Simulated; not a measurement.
# Nd2Co2SiC, PBE: a self-consistent calculation at fixed positions

Program: an electronic-structure code (development build), plane waves with its own PAW datasets. The cell is strained, with displaced atoms. It was generated, and needn't be a real material.

## Input

Lengths are in Å, energies in eV and positions fractional. Keys for the starting density, mixing and convergence are left out.

```yaml
crystal:
  lattice:
    - [-2.051967, 3.141688, 4.613707]
    - [4.049794, 0.010041, -0.031064]
    - [2.067349, 3.097439, -4.576546]
  atoms:
    - { symbol: Nd, position: [0.307139, 0.804776, 0.686576] }
    - { symbol: Nd, position: [0.690441, 0.182685, 0.312324] }
    - { symbol: Co, position: [0.79572, 0.505562, 0.794978] }
    - { symbol: Co, position: [0.202464, 0.508214, 0.206676] }
    - { symbol: Si, position: [0.001679, 0.001947, 0.004838] }
    - { symbol: C, position: [0.501054, 0.497296, 0.500715] }
kpoints:
  mp_grid: { grid: [4, 5, 4], shift: [0.0, 0.5, 0.5] }
magnetization:
  spin_polarized: false
scf:
  occupations: { method: fermi_dirac }
  lower_state_search: "off"
hamiltonian:
  pseudopotentials: { kind: paw }
  xc: pbe
basis:
  ecutwfc: 420
```

## Result

- Free energy: -25800.3569 eV per cell, -4300.0595 eV per atom (its zero depends on the PAW datasets)
- Energy extrapolated to zero smearing: -25799.7123 eV per cell
- Valence electrons: 70
- k-points at the start of the run: 40
- Spin: not polarised

Electrons near each atom are the smooth valence density's integral over a sphere (radii in Å: Nd 1.40, Co 1.39, Si 1.40, C 1.06). The spheres may overlap, only waves up to 11 Å⁻¹ are summed, and the values aren't ionic charges.

| Atom | Electrons |
|---|---|
| Nd 1 | 11.49 |
| Nd 2 | 11.49 |
| Co 3 | 17.06 |
| Co 4 | 17.07 |
| Si 5 | 3.37 |
| C 6 | 3.83 |

Long-wave Fourier components of the smooth valence density, as its integral over the cell times exp(-iG·r), in electrons:

| h k l | d, Å | Re | Im |
|---|---|---|---|
| 1 0 0 | 5.185 | 0.58 | -0.01 |
| 0 0 1 | 5.128 | -0.42 | -0.14 |
| 1 0 -1 | 4.579 | 21.3 | 0.31 |
| 1 -1 -1 | 3.725 | -22.8 | -1.62 |
| 0 1 0 | 3.683 | -22.7 | 1.38 |
| 0 1 1 | 3.405 | -18.1 | -0.33 |
| 1 -1 0 | 3.389 | -18.9 | 0.03 |
| 1 0 1 | 3.119 | -4.26 | 0.06 |
| 2 0 -1 | 2.755 | 16.5 | 0.27 |
| 2 -1 -1 | 2.749 | 4.02 | -0.72 |
| 1 -1 -2 | 2.740 | 5.21 | -0.66 |
| 1 0 -2 | 2.729 | 15.3 | 0.14 |
| 1 1 0 | 2.724 | 4.56 | 0.65 |
| 0 1 -1 | 2.699 | 4.20 | 0.60 |

This state isn't known to be the ground state.
